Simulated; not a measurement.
# Mo2Sn8, r2SCAN0: a self-consistent calculation at fixed positions

Program: an electronic-structure code (development build), plane waves with its own PAW datasets. The cell is a known structure type with other elements put in, at an estimated volume. It was generated, and needn't be a real material.

## Input

Lengths are in Å, energies in eV and positions fractional. Keys for the starting density, mixing and convergence are left out.

```yaml
crystal:
  lattice:
    - [5.968129, 0.0, 0.0]
    - [2.984064, -6.256257, 0.0]
    - [2.304486, 0.0, -6.118023]
  atoms:
    - { symbol: Mo, position: [0.06241, 0.87518, 0.75] }
    - { symbol: Mo, position: [0.93759, 0.12482, 0.25] }
    - { symbol: Sn, position: [0.36236, 0.82282, 0.32203] }
    - { symbol: Sn, position: [0.81482, 0.82282, 0.17797] }
    - { symbol: Sn, position: [0.63764, 0.17718, 0.67797] }
    - { symbol: Sn, position: [0.18518, 0.17718, 0.82203] }
    - { symbol: Sn, position: [0.49503, 0.5577, 0.81004] }
    - { symbol: Sn, position: [0.94727, 0.5577, 0.68996] }
    - { symbol: Sn, position: [0.50497, 0.4423, 0.18996] }
    - { symbol: Sn, position: [0.05273, 0.4423, 0.31004] }
kpoints:
  mp_grid: { grid: [2, 2, 2], shift: [0, 0, 0] }
magnetization:
  spin_polarized: false
scf:
  occupations: { method: fermi_dirac }
hamiltonian:
  pseudopotentials: { kind: paw }
  xc: r2scan0
basis:
  ecutwfc: 500
```

## Result

The hybrid ran on the mesh above. Its free energy and density were then corrected to a 4×3×3 mesh, by adding the change that an r2SCAN run showed between the two meshes.

- Free energy: -58231.2116 eV per cell, -5823.1212 eV per atom (its zero depends on the PAW datasets)
- Valence electrons: 140
- k-points at the start of the run: 6
- Spin: not polarised

Electrons near each atom are the smooth valence density's integral over a sphere (radii in Å: Mo 1.40, Sn 1.40). The spheres may overlap, only waves up to 11 Å⁻¹ are summed, and the values aren't ionic charges.

| Atom | Electrons |
|---|---|
| Mo 1 | 12.71 |
| Mo 2 | 12.71 |
| Sn 3 | 12.58 |
| Sn 4 | 12.58 |
| Sn 5 | 12.58 |
| Sn 6 | 12.58 |
| Sn 7 | 12.66 |
| Sn 8 | 12.66 |
| Sn 9 | 12.66 |
| Sn 10 | 12.66 |

Long-wave Fourier components of the smooth valence density, as its integral over the cell times exp(-iG·r), in electrons:

| h k l | d, Å | Re | Im |
|---|---|---|---|
| 0 1 0 | 6.256 | -6.63 | 0.00 |
| 1 0 0 | 5.100 | 13.9 | 0.00 |
| 1 1 0 | 5.100 | 13.9 | 0.00 |
| 1 0 1 | 4.739 | -0.20 | 0.00 |
| 1 1 1 | 4.739 | 0.20 | 0.00 |
| 0 1 1 | 4.374 | 5.27 | 0.00 |
| 0 1 -1 | 4.374 | -5.27 | 0.00 |
| 1 0 -1 | 3.414 | -8.98 | 0.00 |
| 1 1 -1 | 3.414 | 8.97 | 0.00 |
| 1 -1 0 | 3.342 | 9.68 | 0.00 |
| 1 2 0 | 3.342 | 9.68 | 0.00 |
| 1 -1 1 | 3.234 | 49.8 | 0.00 |
| 1 2 1 | 3.234 | -49.8 | 0.00 |
| 0 2 0 | 3.128 | 4.62 | 0.00 |

This state isn't known to be the ground state.
